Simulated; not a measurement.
# I2O2S4Nd2B4La2, PBE: a self-consistent calculation at fixed positions

Program: an electronic-structure code (development build), plane waves with its own PAW datasets. The cell is a stack of two films. It was generated, and needn't be a real material.

## Input

Lengths are in Å, energies in eV and positions fractional. Keys for the starting density, mixing and convergence are left out.

```yaml
crystal:
  lattice:
    - [6.728015, -0.01364, -0.023703]
    - [1.166705, 3.76304, -0.011406]
    - [-0.047105, -0.025607, 13.368448]
  atoms:
    - { symbol: I, position: [0.261001, 0.878745, 0.107818] }
    - { symbol: I, position: [0.263821, 0.37592, 0.440696] }
    - { symbol: O, position: [0.596527, 0.207632, 0.400245] }
    - { symbol: O, position: [0.933652, 0.545186, 0.481542] }
    - { symbol: S, position: [0.175556, 0.925526, 0.308164] }
    - { symbol: S, position: [0.358639, 0.831009, 0.575516] }
    - { symbol: Nd, position: [0.733462, 0.639775, 0.306348] }
    - { symbol: Nd, position: [0.80173, 0.106097, 0.57594] }
    - { symbol: S, position: [0.536291, 0.232047, 0.12815] }
    - { symbol: S, position: [0.985379, 0.512075, 0.086366] }
    - { symbol: B, position: [0.348529, 0.731164, 0.714893] }
    - { symbol: B, position: [0.894737, 0.459444, 0.782568] }
    - { symbol: B, position: [0.585693, 0.607142, 0.825253] }
    - { symbol: B, position: [0.047393, 0.873751, 0.759131] }
    - { symbol: La, position: [0.282323, 0.259818, 0.872824] }
    - { symbol: La, position: [0.833158, 0.978681, 0.937839] }
kpoints:
  mp_grid: { grid: [3, 5, 2], shift: [0.0, 0.0, 0.0] }
magnetization:
  spin_polarized: false
scf:
  occupations: { method: fermi_dirac }
  lower_state_search: "off"
hamiltonian:
  pseudopotentials: { kind: paw }
  xc: pbe
basis:
  ecutwfc: 420
```

## Result

- Free energy: -47551.6628 eV per cell, -2971.9789 eV per atom (its zero depends on the PAW datasets)
- Energy extrapolated to zero smearing: -47550.8784 eV per cell
- Valence electrons: 132
- k-points at the start of the run: 16
- Spin: not polarised

Electrons near each atom are the smooth valence density's integral over a sphere (radii in Å: I 1.40, O 0.95, S 1.32, Nd 1.40, B 1.15, La 1.40). The spheres may overlap, only waves up to 11 Å⁻¹ are summed, and the values aren't ionic charges.

| Atom | Electrons |
|---|---|
| I 1 | 15.06 |
| I 2 | 15.01 |
| O 3 | 5.58 |
| O 4 | 5.59 |
| S 5 | 5.24 |
| S 6 | 5.39 |
| Nd 7 | 11.38 |
| Nd 8 | 11.38 |
| S 9 | 5.24 |
| S 10 | 5.36 |
| B 11 | 2.62 |
| B 12 | 2.42 |
| B 13 | 2.44 |
| B 14 | 2.48 |
| La 15 | 8.26 |
| La 16 | 8.28 |

Long-wave Fourier components of the smooth valence density, as its integral over the cell times exp(-iG·r), in electrons:

| h k l | d, Å | Re | Im |
|---|---|---|---|
| 0 0 1 | 13.368 | -9.64 | -14.2 |
| 0 0 2 | 6.684 | 17.7 | 7.12 |
| 1 0 0 | 6.430 | 3.24 | -9.48 |
| 1 0 -1 | 5.807 | 6.46 | -12.1 |
| 1 0 1 | 5.782 | -3.36 | -2.71 |
| 1 0 -2 | 4.647 | 9.69 | -4.21 |
| 1 0 2 | 4.621 | 0.50 | -6.78 |
| 0 0 3 | 4.456 | -13.0 | -12.3 |
| 1 1 0 | 3.768 | -1.58 | 4.14 |
| 0 1 0 | 3.765 | 2.67 | -1.81 |
| 1 0 -3 | 3.672 | 25.1 | 12.1 |
| 1 0 3 | 3.653 | -25.2 | 18.9 |
| 1 1 -1 | 3.634 | 10.6 | -14.8 |
| 0 1 -1 | 3.628 | 7.24 | 5.81 |

This state isn't known to be the ground state.
